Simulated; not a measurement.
# CsHgN3O6, a composed functional: a self-consistent calculation at fixed positions

Program: an electronic-structure code (development build), plane waves with its own PAW datasets. The cell is strained, with displaced atoms. It was generated, and needn't be a real material.

## Input

Lengths are in Å, energies in eV and positions fractional. Keys for the starting density, mixing and convergence are left out.

```yaml
crystal:
  lattice:
    - [5.763057, 0.037354, -0.082411]
    - [0.037354, 5.421762, -0.029785]
    - [-0.082411, -0.029785, 5.386421]
  atoms:
    - { symbol: Cs, position: [0.998493, 0.9956, 0.998567] }
    - { symbol: Hg, position: [0.50028, 0.495666, 0.503209] }
    - { symbol: "N", position: [0.010409, 0.491739, 0.503846] }
    - { symbol: "N", position: [0.498036, 0.998556, 0.505364] }
    - { symbol: "N", position: [0.498852, 0.501374, 0.996779] }
    - { symbol: O, position: [0.991621, 0.239616, 0.494081] }
    - { symbol: O, position: [0.999366, 0.757683, 0.498766] }
    - { symbol: O, position: [0.504835, 0.998949, 0.248305] }
    - { symbol: O, position: [0.508118, 0.001716, 0.76218] }
    - { symbol: O, position: [0.242939, 0.500027, 0.999131] }
    - { symbol: O, position: [0.760104, 0.501505, 0.999114] }
kpoints:
  mp_grid: { grid: [3, 4, 4], shift: [0.0, 0.0, 0.0] }
magnetization:
  spin_polarized: false
scf:
  occupations: { method: tetrahedron }
  lower_state_search: "off"
hamiltonian:
  pseudopotentials: { kind: paw }
  xc: { exchange: { slater: 0.1, rpw86: 0.9 }, correlation: vwn5 }
basis:
  ecutwfc: 420
```

## Result

- Free energy: -24331.3665 eV per cell, -2211.9424 eV per atom (its zero depends on the PAW datasets)
- Valence electrons: 80
- k-points at the start of the run: 26
- Spin: not polarised

Electrons near each atom are the smooth valence density's integral over a sphere (radii in Å: Cs 1.40, Hg 1.40, N 1.02, O 0.95). The spheres may overlap, only waves up to 11 Å⁻¹ are summed, and the values aren't ionic charges.

| Atom | Electrons |
|---|---|
| Cs 1 | 6.71 |
| Hg 2 | 18.46 |
| N 3 | 5.03 |
| N 4 | 5.13 |
| N 5 | 4.75 |
| O 6 | 5.60 |
| O 7 | 5.51 |
| O 8 | 5.57 |
| O 9 | 5.58 |
| O 10 | 5.48 |
| O 11 | 5.46 |

Long-wave Fourier components of the smooth valence density, as its integral over the cell times exp(-iG·r), in electrons:

| h k l | d, Å | Re | Im |
|---|---|---|---|
| 1 0 0 | 5.761 | -14.6 | 0.45 |
| 0 1 0 | 5.421 | -14.6 | -0.37 |
| 0 0 1 | 5.385 | -14.5 | 0.54 |
| 1 0 -1 | 3.993 | 6.25 | 0.66 |
| 1 1 0 | 3.974 | 6.33 | 1.03 |
| 1 -1 0 | 3.922 | 5.86 | 0.37 |
| 1 0 1 | 3.877 | 5.89 | -0.46 |
| 0 1 -1 | 3.841 | 5.62 | 1.14 |
| 0 1 1 | 3.800 | 5.45 | 0.31 |
| 1 1 -1 | 3.241 | -1.34 | -0.40 |
| 1 -1 -1 | 3.189 | -1.32 | -0.18 |
| 1 1 1 | 3.155 | -2.04 | -0.09 |
| 1 -1 1 | 3.152 | -1.13 | 0.15 |
| 2 0 0 | 2.880 | 31.9 | -0.34 |

This state isn't known to be the ground state.
